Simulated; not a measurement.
# NH3, r2SCAN: a self-consistent calculation at fixed positions

Program: an electronic-structure code (development build), plane waves with its own PAW datasets. The system is an isolated atom, molecule or cluster in a periodic box.

## Input

Lengths are in Å, energies in eV and positions fractional. Keys for the starting density, mixing and convergence are left out.

```yaml
crystal:
  lattice:
    - [10.61558, 0.0, 0.0]
    - [0.0, 9.644053, 0.0]
    - [0.0, 0.0, 10.676726]
  atoms:
    - { symbol: "N", position: [0.503277275, 0.468920432, 0.501315329] }
    - { symbol: H, position: [0.426005311, 0.502891688, 0.454739993] }
    - { symbol: H, position: [0.530436304, 0.531079568, 0.576434428] }
    - { symbol: H, position: [0.573994689, 0.477771866, 0.423565572] }
kpoints:
  mp_grid: { grid: [1, 1, 1], shift: [0.0, 0.0, 0.0] }
magnetization:
  spin_polarized: false
scf:
  occupations: { method: methfessel_paxton, width: 0.0116 }
  lower_state_search: "off"
hamiltonian:
  pseudopotentials: { kind: paw }
  xc: r2scan
basis:
  ecutwfc: 500
```

## Result

- Free energy: -433.3452 eV per cell, -108.3363 eV per atom (its zero depends on the PAW datasets)
- Energy extrapolated to zero smearing: -433.3452 eV per cell
- Valence electrons: 8
- k-points at the start of the run: 1
- Spin: not polarised

Electrons near each atom are the smooth valence density's integral over a sphere (radii in Å: N 1.02, H 0.66). The spheres may overlap, only waves up to 11 Å⁻¹ are summed, and the values aren't ionic charges.

| Atom | Electrons |
|---|---|
| N 1 | 5.33 |
| H 2 | 0.97 |
| H 3 | 0.91 |
| H 4 | 0.80 |

Long-wave Fourier components of the smooth valence density, as its integral over the cell times exp(-iG·r), in electrons:

| h k l | d, Å | Re | Im |
|---|---|---|---|
| 0 0 1 | 10.677 | -7.53 | -0.17 |
| 1 0 0 | 10.616 | -7.54 | 0.26 |
| 0 1 0 | 9.644 | -7.47 | -1.02 |
| 1 0 1 | 7.528 | 7.11 | -0.10 |
| 1 0 -1 | 7.528 | 7.10 | -0.34 |
| 0 1 1 | 7.157 | 6.97 | 1.15 |
| 0 1 -1 | 7.157 | 7.09 | 0.81 |
| 1 1 0 | 7.138 | 7.08 | 0.73 |
| 1 -1 0 | 7.138 | 7.01 | -1.21 |
| 1 1 1 | 5.934 | -6.62 | -0.89 |
| 1 1 -1 | 5.934 | -6.73 | -0.59 |
| 1 -1 1 | 5.934 | -6.67 | 1.05 |
| 1 -1 -1 | 5.934 | -6.54 | 1.23 |
| 0 0 2 | 5.338 | 6.28 | 0.29 |

This state isn't known to be the ground state.
